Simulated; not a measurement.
# KAuF3, PBE: a self-consistent calculation at fixed positions

Program: an electronic-structure code (development build), plane waves with its own PAW datasets. The cell is a known structure type with other elements put in, at an estimated volume. It was generated, and needn't be a real material.

## Input

Lengths are in Å, energies in eV and positions fractional. Keys for the starting density, mixing and convergence are left out.

```yaml
crystal:
  lattice:
    - [4.33447, 0.0, 0.0]
    - [0.0, 4.33447, 0.0]
    - [0.0, 0.0, 4.33447]
  atoms:
    - { symbol: K, position: [0.0, 0.0, 0.0] }
    - { symbol: Au, position: [0.5, 0.5, 0.5] }
    - { symbol: F, position: [0.0, 0.5, 0.5] }
    - { symbol: F, position: [0.5, 0.0, 0.5] }
    - { symbol: F, position: [0.5, 0.5, 0.0] }
kpoints:
  mp_grid: { grid: [4, 4, 4], shift: [0.0, 0.0, 0.0] }
magnetization:
  spin_polarized: false
scf:
  occupations: { method: fermi_dirac }
  lower_state_search: "off"
hamiltonian:
  pseudopotentials: { kind: paw }
  xc: pbe
basis:
  ecutwfc: 420
```

## Result

- Free energy: -17111.7342 eV per cell, -3422.3468 eV per atom (its zero depends on the PAW datasets)
- Energy extrapolated to zero smearing: -17111.7139 eV per cell
- Valence electrons: 49
- k-points at the start of the run: 10
- Spin: not polarised

Electrons near each atom are the smooth valence density's integral over a sphere (radii in Å: K 1.40, Au 1.40, F 0.96). The spheres may overlap, only waves up to 11 Å⁻¹ are summed, and the values aren't ionic charges.

| Atom | Electrons |
|---|---|
| K 1 | 7.79 |
| Au 2 | 17.81 |
| F 3 | 6.68 |
| F 4 | 6.68 |
| F 5 | 6.68 |

Long-wave Fourier components of the smooth valence density, as its integral over the cell times exp(-iG·r), in electrons:

| h k l | d, Å | Re | Im |
|---|---|---|---|
| 0 0 1 | 4.335 | -14.5 | 0.00 |
| 0 1 0 | 4.335 | -14.5 | 0.00 |
| 1 0 0 | 4.335 | -14.5 | 0.00 |
| 0 1 1 | 3.065 | 11.5 | 0.00 |
| 0 1 -1 | 3.065 | 11.5 | 0.00 |
| 1 0 1 | 3.065 | 11.5 | 0.00 |
| 1 0 -1 | 3.065 | 11.5 | 0.00 |
| 1 1 0 | 3.065 | 11.5 | 0.00 |
| 1 -1 0 | 3.065 | 11.5 | 0.00 |
| 1 1 1 | 2.502 | 9.03 | 0.00 |
| 1 1 -1 | 2.502 | 9.03 | 0.00 |
| 1 -1 1 | 2.502 | 9.03 | 0.00 |
| 1 -1 -1 | 2.502 | 9.03 | 0.00 |
| 0 0 2 | 2.167 | 24.4 | 0.00 |

This state isn't known to be the ground state.
